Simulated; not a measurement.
# GaSc, RPBE with spin-orbit coupling: a self-consistent calculation at fixed positions

Program: an electronic-structure code (development build), plane waves with its own PAW datasets. The cell is a known structure type with other elements put in, at an estimated volume. It was generated, and needn't be a real material.

## Input

Lengths are in Å, energies in eV and positions fractional. Keys for the starting density, mixing and convergence are left out.

```yaml
crystal:
  lattice:
    - [0.0, 2.642444, 2.642444]
    - [2.642444, 0.0, 2.642444]
    - [2.642444, 2.642444, 0.0]
  atoms:
    - { symbol: Ga, position: [0.5, 0.5, 0.5] }
    - { symbol: Sc, position: [0.0, 0.0, 0.0] }
kpoints:
  mp_grid: { grid: [6, 6, 6], shift: [0.0, 0.0, 0.0] }
magnetization:
  noncollinear: true
  spin_orbit: true
scf:
  occupations: { method: fermi_dirac }
hamiltonian:
  pseudopotentials: { kind: paw_fr }
  xc: rpbe
basis:
  ecutwfc: 420
```

## Result

- Free energy: -5928.9640 eV per cell, -2964.4820 eV per atom (its zero depends on the PAW datasets)
- Energy extrapolated to zero smearing: -5928.9148 eV per cell
- Valence electrons: 24
- k-points at the start of the run: 16
- Spin: spinor wavefunctions, with every site's spin moment under 0.01 μB

Electrons near each atom are the smooth valence density's integral over a sphere (radii in Å: Ga 1.40, Sc 1.40). The spheres may overlap, only waves up to 11 Å⁻¹ are summed, and the values aren't ionic charges.

| Atom | Electrons |
|---|---|
| Ga 1 | 12.35 |
| Sc 2 | 9.75 |

Long-wave Fourier components of the smooth valence density, as its integral over the cell times exp(-iG·r), in electrons:

| h k l | d, Å | Re | Im |
|---|---|---|---|
| 0 0 1 | 3.051 | -2.75 | 0.00 |
| 0 1 0 | 3.051 | -2.75 | 0.00 |
| 1 0 0 | 3.051 | -2.75 | 0.00 |
| 1 1 1 | 3.051 | -2.75 | 0.00 |
| 0 1 1 | 2.642 | 14.0 | 0.00 |
| 1 0 1 | 2.642 | 14.0 | 0.00 |
| 1 1 0 | 2.642 | 14.0 | 0.00 |
| 0 1 -1 | 1.869 | 10.3 | 0.00 |
| 1 0 -1 | 1.869 | 10.3 | 0.00 |
| 1 1 2 | 1.869 | 10.3 | 0.00 |
| 1 2 1 | 1.869 | 10.3 | 0.00 |
| 1 -1 0 | 1.869 | 10.3 | 0.00 |
| 2 1 1 | 1.869 | 10.3 | 0.00 |
| 0 1 2 | 1.593 | -2.87 | 0.00 |

This state isn't known to be the ground state.
